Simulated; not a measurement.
# Sb4Re4La2, a composed functional: a self-consistent calculation at fixed positions

Program: an electronic-structure code (development build), plane waves with its own PAW datasets. The cell is a known structure type with other elements put in, at an estimated volume. It was generated, and needn't be a real material.

## Input

Lengths are in Å, energies in eV and positions fractional. Keys for the starting density, mixing and convergence are left out.

```yaml
crystal:
  lattice:
    - [0.0, 4.530261, 0.0]
    - [4.629319, 0.0, 0.0]
    - [2.31466, 2.26513, -11.496253]
  atoms:
    - { symbol: Sb, position: [0.606, 0.356, 0.288] }
    - { symbol: Sb, position: [0.394, 0.644, 0.712] }
    - { symbol: Re, position: [0.9629, 0.7129, 0.5742] }
    - { symbol: Re, position: [0.0371, 0.2871, 0.4258] }
    - { symbol: Re, position: [0.4619, 0.2119, 0.5762] }
    - { symbol: Re, position: [0.5381, 0.7881, 0.4238] }
    - { symbol: La, position: [0.165, 0.915, 0.17] }
    - { symbol: La, position: [0.835, 0.085, 0.83] }
    - { symbol: Sb, position: [0.716, 0.466, 0.068] }
    - { symbol: Sb, position: [0.284, 0.534, 0.932] }
kpoints:
  mp_grid: { grid: [4, 4, 2], shift: [0.0, 0.0, 0.5] }
magnetization:
  spin_polarized: false
scf:
  occupations: { method: fermi_dirac, width: 0.0127 }
  lower_state_search: "off"
hamiltonian:
  pseudopotentials: { kind: paw }
  xc: { exchange: pbe, correlation: lda }
basis:
  ecutwfc: 420
```

## Result

- Free energy: -82618.6111 eV per cell, -8261.8611 eV per atom (its zero depends on the PAW datasets)
- Energy extrapolated to zero smearing: -82618.6101 eV per cell
- Valence electrons: 142
- k-points at the start of the run: 16
- Spin: not polarised

Electrons near each atom are the smooth valence density's integral over a sphere (radii in Å: Sb 1.40, Re 1.40, La 1.40). The spheres may overlap, only waves up to 11 Å⁻¹ are summed, and the values aren't ionic charges.

| Atom | Electrons |
|---|---|
| Sb 1 | 13.46 |
| Sb 2 | 13.46 |
| Re 3 | 13.42 |
| Re 4 | 13.42 |
| Re 5 | 13.43 |
| Re 6 | 13.43 |
| La 7 | 8.21 |
| La 8 | 8.21 |
| Sb 9 | 13.49 |
| Sb 10 | 13.49 |

Long-wave Fourier components of the smooth valence density, as its integral over the cell times exp(-iG·r), in electrons:

| h k l | d, Å | Re | Im |
|---|---|---|---|
| 0 0 1 | 11.496 | -22.1 | 0.00 |
| 0 0 2 | 5.748 | 15.1 | 0.00 |
| 0 1 0 | 4.538 | -25.3 | 0.00 |
| 0 1 1 | 4.538 | -25.3 | 0.00 |
| 1 0 1 | 4.445 | 16.1 | 0.00 |
| 1 0 0 | 4.445 | -16.1 | 0.00 |
| 0 1 2 | 3.963 | 1.50 | 0.00 |
| 0 1 -1 | 3.963 | 1.50 | 0.00 |
| 1 0 2 | 3.900 | 10.5 | 0.00 |
| 1 0 -1 | 3.900 | -10.5 | 0.00 |
| 0 0 3 | 3.832 | 2.49 | 0.00 |
| 0 1 3 | 3.263 | -13.4 | 0.00 |
| 0 1 -2 | 3.263 | -13.4 | 0.00 |
| 1 0 3 | 3.227 | -6.47 | 0.00 |

This state isn't known to be the ground state.
